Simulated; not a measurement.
# SnMnF6, BLYP: a self-consistent calculation at fixed positions

Program: an electronic-structure code (development build), plane waves with its own PAW datasets. The cell matches entry 1537431 of the Crystallography Open Database, at 1.003 times its volume per atom.

## Input

Lengths are in Å, energies in eV and positions fractional. Keys for the starting density, mixing and convergence are left out.

```yaml
crystal:
  lattice:
    - [2.707515, 4.689546, 0.0]
    - [-2.707515, 4.689546, 0.0]
    - [0.0, -3.126364, 4.716381]
  atoms:
    - { symbol: Sn, position: [0.0, 0.0, 0.0] }
    - { symbol: Mn, position: [0.5, 0.5, 0.5] }
    - { symbol: F, position: [0.421, 0.809, 0.249] }
    - { symbol: F, position: [0.019, 0.421, 0.249] }
    - { symbol: F, position: [0.809, 0.019, 0.249] }
    - { symbol: F, position: [0.579, 0.191, 0.751] }
    - { symbol: F, position: [0.981, 0.579, 0.751] }
    - { symbol: F, position: [0.191, 0.981, 0.751] }
kpoints:
  mp_grid: { grid: [4, 4, 4], shift: [0.0, 0.0, 0.0] }
magnetization:
  spin_polarized: false
scf:
  occupations: { method: gaussian, width: 0.0196 }
  lower_state_search: "off"
hamiltonian:
  pseudopotentials: { kind: paw }
  xc: blyp
basis:
  ecutwfc: 420
```

## Result

- Free energy: -14809.0955 eV per cell, -1851.1369 eV per atom (its zero depends on the PAW datasets)
- Energy extrapolated to zero smearing: -14809.0890 eV per cell
- Valence electrons: 71
- k-points at the start of the run: 14
- Spin: not polarised

Electrons near each atom are the smooth valence density's integral over a sphere (radii in Å: Sn 1.40, Mn 1.40, F 0.96). The spheres may overlap, only waves up to 11 Å⁻¹ are summed, and the values aren't ionic charges.

| Atom | Electrons |
|---|---|
| Sn 1 | 12.42 |
| Mn 2 | 13.43 |
| F 3 | 6.65 |
| F 4 | 6.65 |
| F 5 | 6.65 |
| F 6 | 6.65 |
| F 7 | 6.65 |
| F 8 | 6.65 |

Long-wave Fourier components of the smooth valence density, as its integral over the cell times exp(-iG·r), in electrons:

| h k l | d, Å | Re | Im |
|---|---|---|---|
| 0 0 1 | 4.716 | -1.62 | 0.00 |
| 1 1 -1 | 4.451 | 4.11 | 0.00 |
| 0 1 0 | 4.451 | 4.11 | 0.00 |
| 1 0 0 | 4.451 | 4.11 | 0.00 |
| 1 1 0 | 3.909 | 16.9 | 0.00 |
| 0 1 -1 | 3.909 | 16.9 | 0.00 |
| 1 0 -1 | 3.909 | 16.9 | 0.00 |
| 0 1 1 | 2.824 | 21.1 | 0.00 |
| 1 0 1 | 2.824 | 21.1 | 0.00 |
| 1 1 -2 | 2.824 | 21.1 | 0.00 |
| 1 2 -1 | 2.708 | 3.34 | 0.00 |
| 2 1 -1 | 2.708 | 3.34 | 0.00 |
| 1 -1 0 | 2.708 | 3.34 | 0.00 |
| 0 1 -2 | 2.423 | -6.95 | 0.00 |

This state isn't known to be the ground state.
